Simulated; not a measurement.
# Sc2Ru2O6, r2SCAN: a self-consistent calculation at fixed positions

Program: an electronic-structure code (development build), plane waves with its own PAW datasets. The cell is a known structure type with other elements put in, then strained and with its atoms displaced. It was generated, and needn't be a real material.

## Input

Lengths are in Å, energies in eV and positions fractional. Keys for the starting density, mixing and convergence are left out.

```yaml
crystal:
  lattice:
    - [2.718031, 4.56453, -0.120725]
    - [-2.571087, 4.479692, -0.05629]
    - [-0.10658, -3.106094, 4.869924]
  atoms:
    - { symbol: Sc, position: [0.201288, 0.224998, 0.646626] }
    - { symbol: Sc, position: [0.705138, 0.71843, 0.134782] }
    - { symbol: Ru, position: [0.981482, 0.031616, 0.011422] }
    - { symbol: Ru, position: [0.518952, 0.473425, 0.507643] }
    - { symbol: O, position: [0.128993, 0.409948, 0.311702] }
    - { symbol: O, position: [0.797753, 0.131079, 0.337355] }
    - { symbol: O, position: [0.387565, 0.776802, 0.311203] }
    - { symbol: O, position: [0.269081, 0.928872, 0.820455] }
    - { symbol: O, position: [0.868889, 0.615989, 0.777876] }
    - { symbol: O, position: [0.6199, 0.321075, 0.836524] }
kpoints:
  mp_grid: { grid: [4, 4, 4], shift: [0.0, 0.0, 0.0] }
magnetization:
  spin_polarized: false
scf:
  occupations: { method: fermi_dirac }
  lower_state_search: "off"
hamiltonian:
  pseudopotentials: { kind: paw }
  xc: r2scan
basis:
  ecutwfc: 500
```

## Result

- Free energy: -19480.3388 eV per cell, -1948.0339 eV per atom (its zero depends on the PAW datasets)
- Energy extrapolated to zero smearing: -19480.2011 eV per cell
- Valence electrons: 90
- k-points at the start of the run: 36
- Spin: not polarised

Electrons near each atom are the smooth valence density's integral over a sphere (radii in Å: Sc 1.40, Ru 1.40, O 0.95). The spheres may overlap, only waves up to 11 Å⁻¹ are summed, and the values aren't ionic charges.

| Atom | Electrons |
|---|---|
| Sc 1 | 9.94 |
| Sc 2 | 9.85 |
| Ru 3 | 15.33 |
| Ru 4 | 15.74 |
| O 5 | 5.78 |
| O 6 | 5.81 |
| O 7 | 5.69 |
| O 8 | 5.73 |
| O 9 | 5.77 |
| O 10 | 5.83 |

Long-wave Fourier components of the smooth valence density, as its integral over the cell times exp(-iG·r), in electrons:

| h k l | d, Å | Re | Im |
|---|---|---|---|
| 0 0 1 | 4.807 | -0.34 | 0.31 |
| 1 1 -1 | 4.359 | -1.89 | -1.14 |
| 1 0 0 | 4.356 | 0.52 | 2.92 |
| 0 1 0 | 4.298 | -1.76 | -4.90 |
| 1 0 -1 | 3.966 | 11.2 | 8.80 |
| 0 1 -1 | 3.817 | 11.5 | 9.70 |
| 1 1 0 | 3.765 | 12.9 | -11.5 |
| 1 1 -2 | 2.872 | 24.5 | -9.54 |
| 0 1 1 | 2.815 | 22.9 | 6.86 |
| 1 0 1 | 2.791 | 18.6 | 7.99 |
| 2 1 -1 | 2.653 | 15.8 | 0.89 |
| 1 -1 0 | 2.643 | 17.8 | 0.26 |
| 1 2 -1 | 2.582 | 14.1 | 0.80 |
| 1 0 -2 | 2.493 | -1.96 | 4.86 |

This state isn't known to be the ground state.
